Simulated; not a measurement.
# GaP, r2SCAN: a self-consistent calculation at fixed positions

Program: an electronic-structure code (development build), plane waves with its own PAW datasets. The cell is strained, with displaced atoms. It was generated, and needn't be a real material.

## Input

Lengths are in Å, energies in eV and positions fractional. Keys for the starting density, mixing and convergence are left out.

```yaml
crystal:
  lattice:
    - [0.049218, 2.71061, 2.666624]
    - [2.657615, 0.009604, 2.706238]
    - [2.693198, 2.785806, -0.025979]
  atoms:
    - { symbol: Ga, position: [0.012582, 0.94409, 0.029861] }
    - { symbol: P, position: [0.299431, 0.184773, 0.244315] }
kpoints:
  mp_grid: { grid: [6, 6, 6], shift: [0.0, 0.0, 0.0] }
magnetization:
  spin_polarized: false
scf:
  occupations: { method: gaussian, width: 0.0146 }
  lower_state_search: "off"
hamiltonian:
  pseudopotentials: { kind: paw }
  xc: r2scan
basis:
  ecutwfc: 500
```

## Result

- Free energy: -4550.2740 eV per cell, -2275.1370 eV per atom (its zero depends on the PAW datasets)
- Energy extrapolated to zero smearing: -4550.2740 eV per cell
- Valence electrons: 18
- k-points at the start of the run: 112
- Spin: not polarised

Electrons near each atom are the smooth valence density's integral over a sphere (radii in Å: Ga 1.40, P 1.39). The spheres may overlap, only waves up to 11 Å⁻¹ are summed, and the values aren't ionic charges.

| Atom | Electrons |
|---|---|
| Ga 1 | 12.44 |
| P 2 | 4.79 |

Long-wave Fourier components of the smooth valence density, as its integral over the cell times exp(-iG·r), in electrons:

| h k l | d, Å | Re | Im |
|---|---|---|---|
| 0 0 1 | 3.166 | 9.25 | -3.77 |
| 1 1 1 | 3.127 | 8.98 | 2.78 |
| 0 1 0 | 3.111 | 9.48 | 1.37 |
| 1 0 0 | 3.051 | 8.55 | -2.55 |
| 1 0 1 | 2.742 | 6.92 | -1.87 |
| 1 1 0 | 2.699 | 6.85 | 2.17 |
| 0 1 1 | 2.650 | 7.16 | 0.81 |
| 0 1 -1 | 1.947 | 6.06 | 3.59 |
| 1 1 2 | 1.936 | 6.96 | -0.68 |
| 2 1 1 | 1.901 | 6.78 | 0.02 |
| 1 2 1 | 1.896 | 6.17 | 2.89 |
| 1 0 -1 | 1.885 | 6.71 | 0.69 |
| 1 -1 0 | 1.876 | 6.07 | -2.81 |
| 1 0 2 | 1.671 | 5.28 | -2.73 |

This state isn't known to be the ground state.
